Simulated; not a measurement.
# FeSnCu2Se4, a composed functional: a self-consistent calculation at fixed positions

Program: an electronic-structure code (development build), plane waves with its own PAW datasets. The cell is a known structure type with other elements put in, then strained and with its atoms displaced. It was generated, and needn't be a real material.

## Input

Lengths are in Å, energies in eV and positions fractional. Keys for the starting density, mixing and convergence are left out.

```yaml
crystal:
  lattice:
    - [-0.109993, 5.696124, 0.138315]
    - [5.649766, -0.109993, -0.049814]
    - [2.817444, 2.661016, -5.828169]
  atoms:
    - { symbol: Fe, position: [0.019943, 0.036122, 0.020561] }
    - { symbol: Sn, position: [0.446052, 0.457936, 0.028615] }
    - { symbol: Cu, position: [0.22498, 0.73436, 0.495279] }
    - { symbol: Cu, position: [0.754079, 0.244661, 0.517991] }
    - { symbol: Se, position: [0.38348, 0.380847, 0.775263] }
    - { symbol: Se, position: [0.654636, 0.166378, 0.248484] }
    - { symbol: Se, position: [0.887286, 0.952412, 0.683763] }
    - { symbol: Se, position: [0.17824, 0.595411, 0.292974] }
kpoints:
  mp_grid: { grid: [4, 4, 3], shift: [0.5, 0.5, 0.5] }
magnetization:
  spin_polarized: false
scf:
  occupations: { method: fermi_dirac, width: 0.0261 }
  lower_state_search: "off"
hamiltonian:
  pseudopotentials: { kind: paw }
  xc: { exchange: r2scan, correlation: pbesol }
basis:
  ecutwfc: 500
```

## Result

- Free energy: -45741.1210 eV per cell, -5717.6401 eV per atom (its zero depends on the PAW datasets)
- Energy extrapolated to zero smearing: -45741.1196 eV per cell
- Valence electrons: 132
- k-points at the start of the run: 24
- Spin: not polarised

Electrons near each atom are the smooth valence density's integral over a sphere (radii in Å: Fe 1.40, Sn 1.40, Cu 1.40, Se 1.40). The spheres may overlap, only waves up to 11 Å⁻¹ are summed, and the values aren't ionic charges.

| Atom | Electrons |
|---|---|
| Fe 1 | 15.16 |
| Sn 2 | 12.66 |
| Cu 3 | 18.87 |
| Cu 4 | 19.11 |
| Se 5 | 15.54 |
| Se 6 | 15.23 |
| Se 7 | 15.45 |
| Se 8 | 15.70 |

Long-wave Fourier components of the smooth valence density, as its integral over the cell times exp(-iG·r), in electrons:

| h k l | d, Å | Re | Im |
|---|---|---|---|
| 0 0 1 | 5.867 | -16.4 | -3.30 |
| 1 0 0 | 5.214 | 4.96 | -6.48 |
| 0 1 1 | 5.119 | 2.82 | -4.85 |
| 0 1 0 | 5.057 | 0.43 | -15.6 |
| 1 0 1 | 5.028 | -10.2 | -5.48 |
| 1 -1 0 | 4.086 | -8.95 | 12.5 |
| 1 1 1 | 3.933 | -12.9 | -10.4 |
| 1 -1 -1 | 3.425 | 50.7 | -40.5 |
| 1 1 0 | 3.299 | 62.1 | 47.9 |
| 1 0 -1 | 3.295 | -2.73 | -6.98 |
| 1 -1 1 | 3.285 | 51.2 | 36.4 |
| 0 1 2 | 3.239 | 1.17 | -10.9 |
| 1 1 2 | 3.235 | 33.4 | -44.1 |
| 0 1 -1 | 3.192 | -1.30 | -14.5 |

This state isn't known to be the ground state.
